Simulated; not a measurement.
# La2Co4, PBE: a self-consistent calculation at fixed positions

Program: an electronic-structure code (development build), plane waves with its own PAW datasets. The cell is a known structure type with other elements put in, at an estimated volume. It was generated, and needn't be a real material.

## Input

Lengths are in Å, energies in eV and positions fractional. Keys for the starting density, mixing and convergence are left out.

```yaml
crystal:
  lattice:
    - [0.0, 3.726853, 3.726853]
    - [3.726853, 0.0, 3.726853]
    - [3.726853, 3.726853, 0.0]
  atoms:
    - { symbol: La, position: [0.0, 0.0, 0.0] }
    - { symbol: La, position: [0.25, 0.25, 0.25] }
    - { symbol: Co, position: [0.625, 0.625, 0.625] }
    - { symbol: Co, position: [0.125, 0.625, 0.625] }
    - { symbol: Co, position: [0.625, 0.625, 0.125] }
    - { symbol: Co, position: [0.625, 0.125, 0.625] }
kpoints:
  mp_grid: { grid: [4, 4, 4], shift: [0.0, 0.0, 0.0] }
magnetization:
  spin_polarized: false
scf:
  occupations: { method: fermi_dirac }
  lower_state_search: "off"
hamiltonian:
  pseudopotentials: { kind: paw }
  xc: pbe
basis:
  ecutwfc: 420
```

## Result

- Free energy: -33004.8885 eV per cell, -5500.8147 eV per atom (its zero depends on the PAW datasets)
- Energy extrapolated to zero smearing: -33004.7346 eV per cell
- Valence electrons: 90
- k-points at the start of the run: 8
- Spin: not polarised

Electrons near each atom are the smooth valence density's integral over a sphere (radii in Å: La 1.40, Co 1.39). The spheres may overlap, only waves up to 11 Å⁻¹ are summed, and the values aren't ionic charges.

| Atom | Electrons |
|---|---|
| La 1 | 8.45 |
| La 2 | 8.45 |
| Co 3 | 16.54 |
| Co 4 | 16.54 |
| Co 5 | 16.54 |
| Co 6 | 16.54 |

Long-wave Fourier components of the smooth valence density, as its integral over the cell times exp(-iG·r), in electrons:

| h k l | d, Å | Re | Im |
|---|---|---|---|
| 0 1 0 | 4.303 | -14.1 | 14.1 |
| 1 0 0 | 4.303 | -14.1 | 14.1 |
| 0 0 1 | 4.303 | -14.1 | 14.1 |
| 1 1 1 | 4.303 | -14.1 | -14.1 |
| 0 1 -1 | 2.635 | 6.15 | 0.00 |
| 1 0 -1 | 2.635 | 6.15 | 0.00 |
| 1 2 1 | 2.635 | 6.15 | 0.00 |
| 1 -1 0 | 2.635 | 6.15 | 0.00 |
| 2 1 1 | 2.635 | 6.15 | 0.00 |
| 1 1 2 | 2.635 | 6.15 | 0.00 |
| 0 2 1 | 2.247 | 16.9 | 16.9 |
| 1 2 0 | 2.247 | 16.9 | 16.9 |
| 2 0 1 | 2.247 | 16.9 | 16.9 |
| 2 1 0 | 2.247 | 16.9 | 16.9 |

This state isn't known to be the ground state.
